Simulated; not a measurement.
# F6KRb2Bi, r2SCAN: a self-consistent calculation at fixed positions

Program: an electronic-structure code (development build), plane waves with its own PAW datasets. The cell is strained, with displaced atoms. It was generated, and needn't be a real material.

## Input

Lengths are in Å, energies in eV and positions fractional. Keys for the starting density, mixing and convergence are left out.

```yaml
crystal:
  lattice:
    - [-0.122143, 4.917371, 4.769817]
    - [4.743916, 0.032628, 4.615046]
    - [4.745138, 4.763822, 0.031405]
  atoms:
    - { symbol: F, position: [0.755128, 0.225844, 0.240747] }
    - { symbol: F, position: [0.25627, 0.769967, 0.208958] }
    - { symbol: F, position: [0.246915, 0.758904, 0.770183] }
    - { symbol: F, position: [0.77697, 0.232986, 0.755553] }
    - { symbol: F, position: [0.243994, 0.23783, 0.774882] }
    - { symbol: F, position: [0.756769, 0.771233, 0.241762] }
    - { symbol: K, position: [0.505716, 0.505365, 0.498357] }
    - { symbol: Rb, position: [0.254756, 0.253997, 0.235701] }
    - { symbol: Rb, position: [0.737869, 0.743679, 0.753251] }
    - { symbol: Bi, position: [0.023111, 0.989753, 0.9944] }
kpoints:
  mp_grid: { grid: [3, 4, 4], shift: [0.0, 0.0, 0.5] }
magnetization:
  spin_polarized: false
scf:
  occupations: { method: cold, width: 0.0188 }
  lower_state_search: "off"
hamiltonian:
  pseudopotentials: { kind: paw }
  xc: r2scan
total_charge: 1
basis:
  ecutwfc: 500
```

## Result

- Free energy: -25380.6220 eV per cell, -2538.0622 eV per atom (its zero depends on the PAW datasets)
- Energy extrapolated to zero smearing: -25380.6218 eV per cell
- Valence electrons: 83
- k-points at the start of the run: 24
- Spin: not polarised

Electrons near each atom are the smooth valence density's integral over a sphere (radii in Å: F 0.96, K 1.40, Rb 1.40, Bi 1.40). The spheres may overlap, only waves up to 11 Å⁻¹ are summed, and the values aren't ionic charges.

| Atom | Electrons |
|---|---|
| F 1 | 6.63 |
| F 2 | 6.67 |
| F 3 | 6.67 |
| F 4 | 6.63 |
| F 5 | 6.67 |
| F 6 | 6.65 |
| K 7 | 7.89 |
| Rb 8 | 7.41 |
| Rb 9 | 7.41 |
| Bi 10 | 12.48 |

Long-wave Fourier components of the smooth valence density, as its integral over the cell times exp(-iG·r), in electrons:

| h k l | d, Å | Re | Im |
|---|---|---|---|
| 1 0 0 | 5.671 | 5.29 | -1.43 |
| 1 1 1 | 5.482 | 8.81 | -0.09 |
| 0 0 1 | 5.434 | 9.58 | 0.44 |
| 0 1 0 | 5.428 | 8.17 | 0.93 |
| 1 0 1 | 4.820 | 18.3 | -3.42 |
| 0 1 1 | 4.803 | 18.2 | 0.48 |
| 1 1 0 | 4.673 | 18.0 | -2.24 |
| 1 -1 0 | 3.445 | 12.5 | 0.40 |
| 2 1 1 | 3.422 | 12.2 | 0.94 |
| 1 0 -1 | 3.393 | 11.9 | -5.33 |
| 1 1 2 | 3.362 | 12.7 | -1.92 |
| 1 2 1 | 3.308 | 12.4 | 0.86 |
| 0 1 -1 | 3.292 | 12.4 | 1.77 |
| 2 0 1 | 2.957 | -0.86 | -1.26 |

This state isn't known to be the ground state.
